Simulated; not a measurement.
# CuO, PBE +U with spin-orbit coupling: a self-consistent calculation at fixed positions

Program: an electronic-structure code (development build), plane waves with its own PAW datasets. The cell is a known structure type with other elements put in, at an estimated volume, with no exact symmetry. It was generated, and needn't be a real material.

## Input

Lengths are in Å, energies in eV and positions fractional. Keys for the starting density, mixing and convergence are left out.

```yaml
crystal:
  lattice:
    - [0.0, 2.24876886, 2.24876886]
    - [2.24876886, 0.0, 2.24876886]
    - [2.24876886, 2.24876886, 0.0]
  atoms:
    - { symbol: Cu, position: [0.993820757, 0.986645738, 0.027309672] }
    - { symbol: O, position: [0.25723761, 0.246536989, 0.241301637] }
kpoints:
  mp_grid: { grid: [7, 7, 7], shift: [0.0, 0.0, 0.0] }
magnetization:
  noncollinear: true
  spin_orbit: true
scf:
  occupations: { method: fermi_dirac, width: 0.0229 }
hamiltonian:
  pseudopotentials: { kind: paw_fr }
  xc: pbe
  hubbard:
    projectors: all-electron-ortho-atomic
    sites: [{ species: Cu, l: d, u_eff: 5.52 }]
basis:
  ecutwfc: 420
```

## Result

- Free energy: -7189.9796 eV per cell, -3594.9898 eV per atom (its zero depends on the PAW datasets)
- Energy extrapolated to zero smearing: -7189.9776 eV per cell
- Valence electrons: 25
- k-points at the start of the run: 172
- Spin: spinor wavefunctions, with every site's spin moment under 0.01 μB

Electrons near each atom are the smooth valence density's integral over a sphere (radii in Å: Cu 1.40, O 0.95). The spheres may overlap, only waves up to 11 Å⁻¹ are summed, and the values aren't ionic charges.

| Atom | Electrons |
|---|---|
| Cu 1 | 19.21 |
| O 2 | 5.62 |

Eigenvalues of the Hubbard occupation matrices (spin and orbital together):

- Cu 1 3d: 0.91 0.91 0.93 0.93 0.95 0.95 0.99 0.99 0.99 0.99

Long-wave Fourier components of the smooth valence density, as its integral over the cell times exp(-iG·r), in electrons:

| h k l | d, Å | Re | Im |
|---|---|---|---|
| 0 0 1 | 2.597 | 13.5 | -6.27 |
| 0 1 0 | 2.597 | 13.6 | -2.83 |
| 1 0 0 | 2.597 | 13.3 | -3.44 |
| 1 1 1 | 2.597 | 13.4 | 3.30 |
| 0 1 1 | 2.249 | 8.96 | -1.36 |
| 1 0 1 | 2.249 | 8.89 | -1.68 |
| 1 1 0 | 2.249 | 8.91 | 1.61 |
| 1 2 1 | 1.590 | 11.3 | 0.43 |
| 2 1 1 | 1.590 | 11.3 | -0.12 |
| 0 1 -1 | 1.590 | 10.9 | 2.27 |
| 1 0 -1 | 1.590 | 11.0 | 1.73 |
| 1 1 2 | 1.590 | 11.0 | -1.85 |
| 1 -1 0 | 1.590 | 11.3 | -0.55 |
| 0 1 2 | 1.356 | 7.13 | -0.58 |

A later search on this cell and these settings reached a state 3.9 meV per atom lower, so the state above isn't the ground state.
